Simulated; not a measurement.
# Ag2In4Se4, PBE: a self-consistent calculation at fixed positions

Program: an electronic-structure code (development build), plane waves with its own PAW datasets. The cell is a known structure type with other elements put in, then strained and with its atoms displaced. It was generated, and needn't be a real material.

## Input

Lengths are in Å, energies in eV and positions fractional. Keys for the starting density, mixing and convergence are left out.

```yaml
crystal:
  lattice:
    - [0.000802, 7.380616, 0.003514]
    - [7.611247, 0.000802, 0.038973]
    - [3.777255, 3.688115, -5.533001]
  atoms:
    - { symbol: Ag, position: [0.062559, 0.033361, 0.942879] }
    - { symbol: Ag, position: [0.774845, 0.253232, 0.455102] }
    - { symbol: In, position: [0.612071, 0.409471, 0.189323] }
    - { symbol: In, position: [0.168119, 0.453722, 0.683706] }
    - { symbol: In, position: [0.209417, 0.414281, 0.172357] }
    - { symbol: In, position: [0.171157, 0.855481, 0.672789] }
    - { symbol: Se, position: [0.912667, 0.634994, 0.699915] }
    - { symbol: Se, position: [0.442933, 0.666908, 0.136296] }
    - { symbol: Se, position: [0.378134, 0.684383, 0.680111] }
    - { symbol: Se, position: [0.426448, 0.208778, 0.147974] }
kpoints:
  mp_grid: { grid: [3, 3, 3], shift: [0.0, 0.5, 0.5] }
magnetization:
  spin_polarized: false
scf:
  occupations: { method: gaussian, width: 0.1 }
  lower_state_search: "off"
hamiltonian:
  pseudopotentials: { kind: paw }
  xc: pbe
basis:
  ecutwfc: 420
```

## Result

- Free energy: -59441.9647 eV per cell, -5944.1965 eV per atom (its zero depends on the PAW datasets)
- Energy extrapolated to zero smearing: -59441.9512 eV per cell
- Valence electrons: 154
- k-points at the start of the run: 14
- Spin: not polarised

Electrons near each atom are the smooth valence density's integral over a sphere (radii in Å: Ag 1.40, In 1.40, Se 1.40). The spheres may overlap, only waves up to 11 Å⁻¹ are summed, and the values aren't ionic charges.

| Atom | Electrons |
|---|---|
| Ag 1 | 17.93 |
| Ag 2 | 17.98 |
| In 3 | 11.89 |
| In 4 | 11.77 |
| In 5 | 11.83 |
| In 6 | 12.11 |
| Se 7 | 15.28 |
| Se 8 | 15.26 |
| Se 9 | 15.76 |
| Se 10 | 15.41 |

Long-wave Fourier components of the smooth valence density, as its integral over the cell times exp(-iG·r), in electrons:

| h k l | d, Å | Re | Im |
|---|---|---|---|
| 0 1 0 | 6.309 | -25.4 | -4.18 |
| 0 1 1 | 6.249 | -31.0 | 3.85 |
| 1 0 0 | 6.150 | -1.09 | -26.6 |
| 1 0 1 | 6.145 | 4.23 | 21.3 |
| 0 0 1 | 5.554 | 6.58 | 5.24 |
| 1 1 1 | 5.299 | 1.05 | -6.04 |
| 1 -1 0 | 5.298 | -2.80 | -0.66 |
| 1 1 0 | 3.849 | 32.3 | -0.87 |
| 1 -1 1 | 3.846 | 38.4 | -13.5 |
| 1 -1 -1 | 3.821 | 36.2 | 6.26 |
| 1 1 2 | 3.819 | 35.1 | -6.89 |
| 0 2 1 | 3.805 | 33.0 | 2.17 |
| 2 0 1 | 3.690 | 31.1 | -12.7 |
| 0 1 -1 | 3.343 | 43.8 | -8.01 |

This state isn't known to be the ground state.
